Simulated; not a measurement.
# CeN6C3H3, PBEsol: a self-consistent calculation at fixed positions

Program: an electronic-structure code (development build), plane waves with its own PAW datasets. The cell is a slab in vacuum. It was generated, and needn't be a real material.

## Input

Lengths are in Å, energies in eV and positions fractional. Keys for the starting density, mixing and convergence are left out.

```yaml
crystal:
  lattice:
    - [4.129984, 0.0, 0.0]
    - [-1.429965, 6.165565, 0.0]
    - [0.0, 0.0, 21.07720634]
  atoms:
    - { symbol: Ce, position: [0.227417, 0.952152, 0.40612698] }
    - { symbol: "N", position: [0.676092, 0.806193, 0.47287726] }
    - { symbol: "N", position: [0.171557, 0.312888, 0.59672075] }
    - { symbol: "N", position: [0.810143, 0.200455, 0.40664197] }
    - { symbol: "N", position: [0.814201, 0.642805, 0.55937856] }
    - { symbol: "N", position: [0.311411, 0.151454, 0.5052133] }
    - { symbol: "N", position: [0.101218, 0.520427, 0.40523853] }
    - { symbol: C, position: [0.587451, 0.712272, 0.5199137] }
    - { symbol: C, position: [0.100533, 0.201551, 0.54074867] }
    - { symbol: C, position: [0.83372, 0.398494, 0.40327925] }
    - { symbol: H, position: [0.36803, 0.681107, 0.53381244] }
    - { symbol: H, position: [0.885744, 0.188389, 0.53218506] }
    - { symbol: H, position: [0.615059, 0.455109, 0.40435372] }
kpoints:
  mp_grid: { grid: [5, 3, 1], shift: [0.0, 0.0, 0.0] }
magnetization:
  spin_polarized: false
scf:
  occupations: { method: fermi_dirac }
  lower_state_search: "off"
hamiltonian:
  pseudopotentials: { kind: paw }
  xc: pbesol
efield:
  axis: 3
  dipole_correction: true
basis:
  ecutwfc: 420
```

## Result

- Free energy: -9529.5554 eV per cell, -733.0427 eV per atom (its zero depends on the PAW datasets)
- Energy extrapolated to zero smearing: -9529.3610 eV per cell
- Valence electrons: 57
- k-points at the start of the run: 8
- Spin: not polarised

Electrons near each atom are the smooth valence density's integral over a sphere (radii in Å: Ce 1.40, N 1.02, C 1.06, H 0.66). The spheres may overlap, only waves up to 11 Å⁻¹ are summed, and the values aren't ionic charges.

| Atom | Electrons |
|---|---|
| Ce 1 | 9.23 |
| N 2 | 5.32 |
| N 3 | 4.64 |
| N 4 | 5.25 |
| N 5 | 4.63 |
| N 6 | 5.11 |
| N 7 | 5.23 |
| C 8 | 5.53 |
| C 9 | 5.37 |
| C 10 | 5.77 |
| H 11 | 1.08 |
| H 12 | 1.14 |
| H 13 | 0.91 |

Long-wave Fourier components of the smooth valence density, as its integral over the cell times exp(-iG·r), in electrons:

| h k l | d, Å | Re | Im |
|---|---|---|---|
| 0 0 1 | 21.077 | -50.3 | -8.87 |
| 0 0 2 | 10.539 | 33.0 | 13.4 |
| 0 0 3 | 7.026 | -12.0 | -11.6 |
| 0 1 0 | 6.166 | 1.66 | -3.47 |
| 0 1 1 | 5.918 | -1.51 | -0.61 |
| 0 1 -1 | 5.918 | -2.19 | 5.24 |
| 0 1 2 | 5.322 | 1.83 | 5.45 |
| 0 1 -2 | 5.322 | 2.98 | -4.26 |
| 0 0 4 | 5.269 | -4.95 | 4.69 |
| 0 1 3 | 4.634 | -2.51 | -9.18 |
| 0 1 -3 | 4.634 | -3.93 | 1.45 |
| 0 0 5 | 4.215 | 13.3 | 4.10 |
| 1 0 0 | 4.023 | 6.60 | -2.47 |
| 0 1 4 | 4.006 | 3.23 | 10.5 |

This state isn't known to be the ground state.
